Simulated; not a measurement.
# K3H3Y4Hf4, r2SCAN: a self-consistent calculation at fixed positions

Program: an electronic-structure code (development build), plane waves with its own PAW datasets. The cell is a stack of two films. It was generated, and needn't be a real material.

## Input

Lengths are in Å, energies in eV and positions fractional. Keys for the starting density, mixing and convergence are left out.

```yaml
crystal:
  lattice:
    - [4.05424, -0.067674, -0.03603]
    - [-0.067674, 4.097876, 0.095726]
    - [-0.179301, 0.476377, 19.874931]
  atoms:
    - { symbol: K, position: [0.358952, 0.94001, 0.075411] }
    - { symbol: K, position: [0.875325, 0.475348, 0.203375] }
    - { symbol: K, position: [0.414726, 0.977606, 0.334057] }
    - { symbol: H, position: [0.901434, 0.524821, 0.059005] }
    - { symbol: H, position: [0.390537, 0.967274, 0.223928] }
    - { symbol: H, position: [0.847078, 0.459748, 0.343728] }
    - { symbol: "Y", position: [0.042126, 0.30773, 0.494754] }
    - { symbol: "Y", position: [0.55241, 0.802787, 0.628991] }
    - { symbol: "Y", position: [0.045855, 0.346382, 0.784022] }
    - { symbol: "Y", position: [0.519425, 0.893247, 0.926144] }
    - { symbol: Hf, position: [0.579625, 0.765321, 0.487733] }
    - { symbol: Hf, position: [0.07747, 0.31183, 0.627501] }
    - { symbol: Hf, position: [0.600781, 0.793221, 0.788635] }
    - { symbol: Hf, position: [0.003945, 0.356044, 0.913828] }
kpoints:
  mp_grid: { grid: [5, 5, 1], shift: [0.0, 0.5, 0.5] }
magnetization:
  spin_polarized: false
scf:
  occupations: { method: fermi_dirac }
  lower_state_search: "off"
hamiltonian:
  pseudopotentials: { kind: paw }
  xc: r2scan
total_charge: 1
basis:
  ecutwfc: 500
```

## Result

- Free energy: -83044.0260 eV per cell, -5931.7161 eV per atom (its zero depends on the PAW datasets)
- Energy extrapolated to zero smearing: -83043.8144 eV per cell
- Valence electrons: 177
- k-points at the start of the run: 13
- Spin: not polarised

Electrons near each atom are the smooth valence density's integral over a sphere (radii in Å: K 1.40, H 0.66, Y 1.40, Hf 1.40). The spheres may overlap, only waves up to 11 Å⁻¹ are summed, and the values aren't ionic charges.

| Atom | Electrons |
|---|---|
| K 1 | 7.84 |
| K 2 | 7.82 |
| K 3 | 7.88 |
| H 4 | 0.58 |
| H 5 | 0.62 |
| H 6 | 0.57 |
| Y 7 | 9.26 |
| Y 8 | 9.22 |
| Y 9 | 9.35 |
| Y 10 | 9.20 |
| Hf 11 | 24.06 |
| Hf 12 | 24.13 |
| Hf 13 | 24.09 |
| Hf 14 | 24.14 |

Long-wave Fourier components of the smooth valence density, as its integral over the cell times exp(-iG·r), in electrons:

| h k l | d, Å | Re | Im |
|---|---|---|---|
| 0 0 1 | 19.856 | -15.1 | 55.2 |
| 0 0 2 | 9.928 | 13.1 | 11.2 |
| 0 0 3 | 6.619 | -24.7 | 20.4 |
| 0 0 4 | 4.964 | -0.87 | 4.26 |
| 0 1 0 | 4.093 | -6.78 | 5.99 |
| 1 0 0 | 4.052 | -0.24 | 8.16 |
| 0 1 1 | 4.046 | 2.88 | -18.5 |
| 1 0 -1 | 3.983 | 17.1 | -11.0 |
| 0 1 -1 | 3.972 | -4.96 | -1.26 |
| 0 0 5 | 3.971 | -7.42 | -5.76 |
| 1 0 1 | 3.957 | 8.03 | 8.07 |
| 0 1 2 | 3.848 | -10.1 | 1.66 |
| 1 0 -2 | 3.774 | 13.1 | 4.90 |
| 1 0 2 | 3.730 | -12.0 | -14.1 |

This state isn't known to be the ground state.
